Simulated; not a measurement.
# CePd3B, PBE: a self-consistent calculation at fixed positions

Program: an electronic-structure code (development build), plane waves with its own PAW datasets. The cell matches entry 1511029 of the Crystallography Open Database, at 1.005 times its volume per atom.

## Input

Lengths are in Å, energies in eV and positions fractional. Keys for the starting density, mixing and convergence are left out.

```yaml
crystal:
  lattice:
    - [4.211871, 0.0, 0.0]
    - [0.0, 4.211871, 0.0]
    - [0.0, 0.0, 4.211871]
  atoms:
    - { symbol: Ce, position: [0.0, 0.0, 0.0] }
    - { symbol: Pd, position: [0.0, 0.5, 0.5] }
    - { symbol: Pd, position: [0.5, 0.0, 0.5] }
    - { symbol: Pd, position: [0.5, 0.5, 0.0] }
    - { symbol: B, position: [0.5, 0.5, 0.5] }
kpoints:
  mp_grid: { grid: [4, 4, 4], shift: [0.5, 0.5, 0.5] }
magnetization:
  spin_polarized: false
scf:
  occupations: { method: fermi_dirac }
  lower_state_search: "off"
hamiltonian:
  pseudopotentials: { kind: paw }
  xc: pbe
basis:
  ecutwfc: 420
```

## Result

- Free energy: -27652.0761 eV per cell, -5530.4152 eV per atom (its zero depends on the PAW datasets)
- Energy extrapolated to zero smearing: -27651.9297 eV per cell
- Valence electrons: 69
- k-points at the start of the run: 4
- Spin: not polarised

Electrons near each atom are the smooth valence density's integral over a sphere (radii in Å: Ce 1.40, Pd 1.40, B 1.15). The spheres may overlap, only waves up to 11 Å⁻¹ are summed, and the values aren't ionic charges.

| Atom | Electrons |
|---|---|
| Ce 1 | 9.46 |
| Pd 2 | 17.65 |
| Pd 3 | 17.65 |
| Pd 4 | 17.65 |
| B 5 | 3.30 |

Long-wave Fourier components of the smooth valence density, as its integral over the cell times exp(-iG·r), in electrons:

| h k l | d, Å | Re | Im |
|---|---|---|---|
| 0 0 1 | 4.212 | -9.18 | 0.00 |
| 0 1 0 | 4.212 | -9.18 | 0.00 |
| 1 0 0 | 4.212 | -9.18 | 0.00 |
| 0 1 1 | 2.978 | -5.74 | 0.00 |
| 0 1 -1 | 2.978 | -5.74 | 0.00 |
| 1 0 1 | 2.978 | -5.74 | 0.00 |
| 1 0 -1 | 2.978 | -5.74 | 0.00 |
| 1 1 0 | 2.978 | -5.74 | 0.00 |
| 1 -1 0 | 2.978 | -5.74 | 0.00 |
| 1 1 1 | 2.432 | 30.6 | 0.00 |
| 1 1 -1 | 2.432 | 30.6 | 0.00 |
| 1 -1 1 | 2.432 | 30.6 | 0.00 |
| 1 -1 -1 | 2.432 | 30.6 | 0.00 |
| 0 0 2 | 2.106 | 26.3 | 0.00 |

This state isn't known to be the ground state.
